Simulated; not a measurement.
# Ti4Sc2Ni4, r2SCAN: a self-consistent calculation at fixed positions

Program: an electronic-structure code (development build), plane waves with its own PAW datasets. The cell is a known structure type with other elements put in, at an estimated volume. It was generated, and needn't be a real material.

## Input

Lengths are in Å, energies in eV and positions fractional. Keys for the starting density, mixing and convergence are left out.

```yaml
crystal:
  lattice:
    - [6.286238, 0.0, 0.0]
    - [0.0, 6.286238, 0.0]
    - [0.0, 0.0, 3.398917]
  atoms:
    - { symbol: Ti, position: [0.18, 0.68, 0.5] }
    - { symbol: Ti, position: [0.32, 0.18, 0.5] }
    - { symbol: Ti, position: [0.82, 0.32, 0.5] }
    - { symbol: Ti, position: [0.68, 0.82, 0.5] }
    - { symbol: Sc, position: [0.0, 0.0, 0.0] }
    - { symbol: Sc, position: [0.5, 0.5, 0.0] }
    - { symbol: Ni, position: [0.389, 0.889, 0.0] }
    - { symbol: Ni, position: [0.111, 0.389, 0.0] }
    - { symbol: Ni, position: [0.611, 0.111, 0.0] }
    - { symbol: Ni, position: [0.889, 0.611, 0.0] }
kpoints:
  mp_grid: { grid: [3, 3, 5], shift: [0.0, 0.0, 0.5] }
magnetization:
  spin_polarized: false
scf:
  occupations: { method: methfessel_paxton, width: 0.0549 }
  lower_state_search: "off"
hamiltonian:
  pseudopotentials: { kind: paw }
  xc: r2scan
basis:
  ecutwfc: 500
```

## Result

- Free energy: -37679.0442 eV per cell, -3767.9044 eV per atom (its zero depends on the PAW datasets)
- Energy extrapolated to zero smearing: -37679.0437 eV per cell
- Valence electrons: 142
- k-points at the start of the run: 9
- Spin: not polarised

Electrons near each atom are the smooth valence density's integral over a sphere (radii in Å: Ti 1.40, Sc 1.40, Ni 1.38). The spheres may overlap, only waves up to 11 Å⁻¹ are summed, and the values aren't ionic charges.

| Atom | Electrons |
|---|---|
| Ti 1 | 11.20 |
| Ti 2 | 11.20 |
| Ti 3 | 11.20 |
| Ti 4 | 11.20 |
| Sc 5 | 10.07 |
| Sc 6 | 10.07 |
| Ni 7 | 18.58 |
| Ni 8 | 18.58 |
| Ni 9 | 18.58 |
| Ni 10 | 18.58 |

Long-wave Fourier components of the smooth valence density, as its integral over the cell times exp(-iG·r), in electrons:

| h k l | d, Å | Re | Im |
|---|---|---|---|
| 1 1 0 | 4.445 | -27.1 | 0.00 |
| 1 -1 0 | 4.445 | -27.1 | 0.00 |
| 0 0 1 | 3.399 | 39.8 | 0.00 |
| 0 2 0 | 3.143 | 3.60 | 0.00 |
| 2 0 0 | 3.143 | 3.60 | 0.00 |
| 1 2 0 | 2.811 | 14.2 | 0.00 |
| 1 -2 0 | 2.811 | -14.2 | 0.00 |
| 2 1 0 | 2.811 | -14.2 | 0.00 |
| 2 -1 0 | 2.811 | 14.2 | 0.00 |
| 1 1 1 | 2.700 | -13.9 | 0.00 |
| 1 1 -1 | 2.700 | -13.9 | 0.00 |
| 1 -1 1 | 2.700 | -13.9 | 0.00 |
| 1 -1 -1 | 2.700 | -13.9 | 0.00 |
| 0 2 1 | 2.308 | 32.3 | 0.00 |

This state isn't known to be the ground state.
